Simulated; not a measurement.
# Se4SnCdCu2S, PBE: a self-consistent calculation at fixed positions

Program: an electronic-structure code (development build), plane waves with its own PAW datasets. The cell is a crystal's, with a point defect. It was generated, and needn't be a real material.

## Input

Lengths are in Å, energies in eV and positions fractional. Keys for the starting density, mixing and convergence are left out.

```yaml
crystal:
  lattice:
    - [-0.014585, 6.236988, -0.234879]
    - [6.194837, -0.014585, -0.030283]
    - [3.119726, 3.340776, -5.939495]
  atoms:
    - { symbol: Se, position: [0.402369, 0.405156, 0.715343] }
    - { symbol: Se, position: [0.582268, 0.130488, 0.291659] }
    - { symbol: Se, position: [0.852556, 0.88481, 0.731004] }
    - { symbol: Se, position: [0.143689, 0.598196, 0.276984] }
    - { symbol: Sn, position: [0.462844, 0.523583, 0.986604] }
    - { symbol: Cd, position: [0.011581, 0.01935, 0.982928] }
    - { symbol: Cu, position: [0.743571, 0.229296, 0.501663] }
    - { symbol: Cu, position: [0.261353, 0.774383, 0.469399] }
    - { symbol: S, position: [0.522709, 0.960179, 0.984702] }
kpoints:
  mp_grid: { grid: [4, 4, 3], shift: [0.0, 0.5, 0.0] }
magnetization:
  spin_polarized: false
scf:
  occupations: { method: fermi_dirac }
  lower_state_search: "off"
hamiltonian:
  pseudopotentials: { kind: paw }
  xc: pbe
basis:
  ecutwfc: 420
```

## Result

- Free energy: -50305.8170 eV per cell, -5589.5352 eV per atom (its zero depends on the PAW datasets)
- Energy extrapolated to zero smearing: -50305.7625 eV per cell
- Valence electrons: 142
- k-points at the start of the run: 24
- Spin: not polarised

Electrons near each atom are the smooth valence density's integral over a sphere (radii in Å: Se 1.40, Sn 1.40, Cd 1.40, Cu 1.40, S 1.32). The spheres may overlap, only waves up to 11 Å⁻¹ are summed, and the values aren't ionic charges.

| Atom | Electrons |
|---|---|
| Se 1 | 15.00 |
| Se 2 | 14.96 |
| Se 3 | 15.12 |
| Se 4 | 15.13 |
| Sn 5 | 12.35 |
| Cd 6 | 18.57 |
| Cu 7 | 18.41 |
| Cu 8 | 18.37 |
| S 9 | 5.40 |

Long-wave Fourier components of the smooth valence density, as its integral over the cell times exp(-iG·r), in electrons:

| h k l | d, Å | Re | Im |
|---|---|---|---|
| 0 0 1 | 5.794 | -11.6 | 0.36 |
| 1 0 1 | 5.668 | -3.95 | -2.02 |
| 0 1 1 | 5.486 | 6.26 | 4.91 |
| 0 1 0 | 5.440 | 12.4 | -0.16 |
| 1 0 0 | 5.314 | -6.91 | -4.10 |
| 1 -1 0 | 4.402 | -10.1 | 9.03 |
| 1 1 1 | 4.379 | -10.1 | -5.21 |
| 1 1 2 | 3.602 | 49.4 | -40.2 |
| 1 -1 1 | 3.588 | 48.5 | 56.0 |
| 1 -1 -1 | 3.428 | 54.4 | -44.5 |
| 1 0 2 | 3.401 | 10.8 | -0.43 |
| 1 1 0 | 3.394 | 49.8 | 42.4 |
| 0 1 2 | 3.293 | 9.87 | 4.39 |
| 0 1 -1 | 3.263 | 4.40 | 0.63 |

This state isn't known to be the ground state.
